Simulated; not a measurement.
# La4S4F4O, r2SCAN: a self-consistent calculation at fixed positions

Program: an electronic-structure code (development build), plane waves with its own PAW datasets. The cell is a crystal's, with a point defect. It was generated, and needn't be a real material.

## Input

Lengths are in Å, energies in eV and positions fractional. Keys for the starting density, mixing and convergence are left out.

```yaml
crystal:
  lattice:
    - [-0.017965, 5.963442, 0.003678]
    - [6.664509, -3.001695, -0.06041]
    - [0.052636, -0.003675, -5.959944]
  atoms:
    - { symbol: La, position: [0.354274, 0.683868, 0.029365] }
    - { symbol: La, position: [0.159441, 0.296653, 0.533694] }
    - { symbol: La, position: [0.634644, 0.316302, 0.975373] }
    - { symbol: La, position: [0.859055, 0.668576, 0.507607] }
    - { symbol: S, position: [0.321589, 0.005097, 0.623882] }
    - { symbol: S, position: [0.121447, 0.968177, 0.162391] }
    - { symbol: S, position: [0.631738, 0.999731, 0.375079] }
    - { symbol: S, position: [0.883534, 0.001263, 0.88053] }
    - { symbol: F, position: [0.487799, 0.48875, 0.731346] }
    - { symbol: F, position: [0.081222, 0.51869, 0.253253] }
    - { symbol: F, position: [0.544211, 0.523529, 0.205545] }
    - { symbol: F, position: [0.047585, 0.549185, 0.744834] }
    - { symbol: O, position: [0.604608, 0.239775, 0.557254] }
kpoints:
  mp_grid: { grid: [4, 3, 3], shift: [0.5, 0.5, 0.5] }
magnetization:
  spin_polarized: false
scf:
  occupations: { method: fermi_dirac }
  lower_state_search: "off"
hamiltonian:
  pseudopotentials: { kind: paw }
  xc: r2scan
basis:
  ecutwfc: 500
```

## Result

- Free energy: -32505.3206 eV per cell, -2500.4093 eV per atom (its zero depends on the PAW datasets)
- Energy extrapolated to zero smearing: -32505.2229 eV per cell
- Valence electrons: 102
- k-points at the start of the run: 18
- Spin: not polarised

Electrons near each atom are the smooth valence density's integral over a sphere (radii in Å: La 1.40, S 1.32, F 0.96, O 0.95). The spheres may overlap, only waves up to 11 Å⁻¹ are summed, and the values aren't ionic charges.

| Atom | Electrons |
|---|---|
| La 1 | 8.40 |
| La 2 | 8.27 |
| La 3 | 8.23 |
| La 4 | 8.27 |
| S 5 | 5.56 |
| S 6 | 5.35 |
| S 7 | 5.33 |
| S 8 | 5.32 |
| F 9 | 6.84 |
| F 10 | 6.84 |
| F 11 | 6.83 |
| F 12 | 6.81 |
| O 13 | 5.68 |

Long-wave Fourier components of the smooth valence density, as its integral over the cell times exp(-iG·r), in electrons:

| h k l | d, Å | Re | Im |
|---|---|---|---|
| 0 1 0 | 6.655 | -18.6 | -2.30 |
| 0 0 1 | 5.959 | -5.44 | 3.20 |
| 1 -1 0 | 5.454 | -1.16 | -5.58 |
| 1 0 0 | 5.430 | -4.31 | -2.11 |
| 0 1 1 | 4.479 | 4.23 | 5.00 |
| 0 1 -1 | 4.401 | -7.83 | 7.16 |
| 1 -1 -1 | 4.040 | -4.93 | 4.59 |
| 1 0 1 | 4.026 | -5.88 | -1.54 |
| 1 -1 1 | 4.007 | 3.43 | 5.58 |
| 1 0 -1 | 4.001 | -4.83 | -1.36 |
| 1 -2 0 | 3.570 | 3.74 | -0.99 |
| 1 1 0 | 3.549 | 5.83 | 8.98 |
| 0 2 0 | 3.327 | 15.8 | -6.31 |
| 1 -2 -1 | 3.083 | 19.0 | 0.30 |

This state isn't known to be the ground state.
